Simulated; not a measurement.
# DyCl2, r2SCAN +U with spin-orbit coupling: a self-consistent calculation at fixed positions

Program: an electronic-structure code (development build), plane waves with its own PAW datasets. The cell is a known structure type with other elements put in, at an estimated volume. It was generated, and needn't be a real material.

## Input

Lengths are in Å, energies in eV and positions fractional. Keys for the starting density, mixing and convergence are left out.

```yaml
crystal:
  lattice:
    - [0.0, 3.32839146, 3.32839146]
    - [3.32839146, 0.0, 3.32839146]
    - [3.32839146, 3.32839146, 0.0]
  atoms:
    - { symbol: Dy, position: [0.0, 0.0, 0.0] }
    - { symbol: Cl, position: [0.25, 0.25, 0.25] }
    - { symbol: Cl, position: [0.75, 0.75, 0.75] }
kpoints:
  mp_grid: { grid: [5, 5, 5], shift: [0.0, 0.0, 0.0] }
magnetization:
  noncollinear: true
  spin_orbit: true
scf:
  occupations: { method: fermi_dirac, width: 0.0443 }
hamiltonian:
  pseudopotentials: { kind: paw_fr }
  xc: r2scan
  hubbard:
    projectors: all-electron-ortho-atomic
    sites: [{ species: Dy, l: f, u_eff: 3.25 }]
basis:
  ecutwfc: 500
```

## Result

- Free energy: -12766.9341 eV per cell, -4255.6447 eV per atom (its zero depends on the PAW datasets)
- Energy extrapolated to zero smearing: -12766.9341 eV per cell
- Valence electrons: 34
- k-points at the start of the run: 10
- Spin: spinor wavefunctions, with every site's spin moment under 0.01 μB

Electrons near each atom are the smooth valence density's integral over a sphere (radii in Å: Dy 1.40, Cl 1.28). The spheres may overlap, only waves up to 11 Å⁻¹ are summed, and the values aren't ionic charges.

| Atom | Electrons |
|---|---|
| Dy 1 | 17.89 |
| Cl 2 | 6.31 |
| Cl 3 | 6.31 |

Eigenvalues of the Hubbard occupation matrices (spin and orbital together):

- Dy 1 4f: 0.00 0.00 0.01 0.01 0.99 0.99 0.99 0.99 1.00 1.00 1.00 1.00 1.00 1.00

Long-wave Fourier components of the smooth valence density, as the integral over the cell of the density times exp(-iG·r), in electrons:

| h k l | d, Å | Re | Im |
|---|---|---|---|
| 1 1 1 | 3.843 | 14.8 | 0.00 |
| 0 0 1 | 3.843 | 14.8 | 0.00 |
| 0 1 0 | 3.843 | 14.8 | 0.00 |
| 1 0 0 | 3.843 | 14.8 | 0.00 |
| 0 1 1 | 3.328 | 5.55 | 0.00 |
| 1 0 1 | 3.328 | 5.55 | 0.00 |
| 1 1 0 | 3.328 | 5.55 | 0.00 |
| 1 1 2 | 2.353 | 15.1 | 0.00 |
| 1 2 1 | 2.353 | 15.1 | 0.00 |
| 1 -1 0 | 2.353 | 15.1 | 0.00 |
| 2 1 1 | 2.353 | 15.1 | 0.00 |
| 0 1 -1 | 2.353 | 15.1 | 0.00 |
| 1 0 -1 | 2.353 | 15.1 | 0.00 |
| 2 2 1 | 2.007 | 8.87 | 0.00 |

A later search on this cell and these settings reached a lower state, so the state above isn't the ground state. An open f shell has many self-consistent states, and a run often ends in a higher one.
